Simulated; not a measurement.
# Rh2P2O7, PBE: a self-consistent calculation at fixed positions

Program: an electronic-structure code (development build), plane waves with its own PAW datasets. The cell is a known structure type with other elements put in, at an estimated volume. It was generated, and needn't be a real material.

## Input

Lengths are in Å, energies in eV and positions fractional. Keys for the starting density, mixing and convergence are left out.

```yaml
crystal:
  lattice:
    - [-4.541773, 0.0, 0.0]
    - [-0.726513, -4.279748, 3.252899]
    - [-0.726513, 4.279748, 3.252899]
  atoms:
    - { symbol: Rh, position: [0.5, 0.3074, 0.6926] }
    - { symbol: Rh, position: [0.5, 0.6926, 0.3074] }
    - { symbol: P, position: [0.088, 0.213, 0.213] }
    - { symbol: P, position: [0.912, 0.787, 0.787] }
    - { symbol: O, position: [0.786, 0.369, 0.369] }
    - { symbol: O, position: [0.214, 0.631, 0.631] }
    - { symbol: O, position: [0.272, 0.077, 0.373] }
    - { symbol: O, position: [0.728, 0.627, 0.923] }
    - { symbol: O, position: [0.728, 0.923, 0.627] }
    - { symbol: O, position: [0.272, 0.373, 0.077] }
    - { symbol: O, position: [0.0, 0.0, 0.0] }
kpoints:
  mp_grid: { grid: [4, 4, 4], shift: [0.5, 0.5, 0.5] }
magnetization:
  spin_polarized: false
scf:
  occupations: { method: fermi_dirac }
  lower_state_search: "off"
hamiltonian:
  pseudopotentials: { kind: paw }
  xc: pbe
basis:
  ecutwfc: 420
```

## Result

- Free energy: -18285.6955 eV per cell, -1662.3360 eV per atom (its zero depends on the PAW datasets)
- Energy extrapolated to zero smearing: -18285.5844 eV per cell
- Valence electrons: 86
- k-points at the start of the run: 20
- Spin: not polarised

Electrons near each atom are the smooth valence density's integral over a sphere (radii in Å: Rh 1.40, P 1.39, O 0.95). The spheres may overlap, only waves up to 11 Å⁻¹ are summed, and the values aren't ionic charges.

| Atom | Electrons |
|---|---|
| Rh 1 | 16.02 |
| Rh 2 | 16.02 |
| P 3 | 9.75 |
| P 4 | 9.75 |
| O 5 | 5.90 |
| O 6 | 5.90 |
| O 7 | 5.88 |
| O 8 | 5.88 |
| O 9 | 5.88 |
| O 10 | 5.88 |
| O 11 | 6.11 |

Long-wave Fourier components of the smooth valence density, as its integral over the cell times exp(-iG·r), in electrons:

| h k l | d, Å | Re | Im |
|---|---|---|---|
| 0 0 1 | 5.179 | -8.51 | 0.00 |
| 0 1 0 | 5.179 | -8.51 | 0.00 |
| 1 0 0 | 4.433 | -17.4 | 0.00 |
| 0 1 -1 | 4.280 | -4.89 | 0.00 |
| 1 0 1 | 3.700 | 5.84 | 0.00 |
| 1 1 0 | 3.700 | 5.84 | 0.00 |
| 0 1 1 | 3.253 | 5.58 | 0.00 |
| 1 0 -1 | 3.111 | 17.1 | 0.00 |
| 1 -1 0 | 3.111 | 17.1 | 0.00 |
| 1 1 -1 | 3.079 | 26.2 | 0.00 |
| 1 -1 1 | 3.079 | 26.2 | 0.00 |
| 1 1 1 | 2.947 | -31.2 | 0.00 |
| 0 1 -2 | 2.613 | 13.4 | 0.00 |
| 0 2 -1 | 2.613 | 13.4 | 0.00 |

This state isn't known to be the ground state.
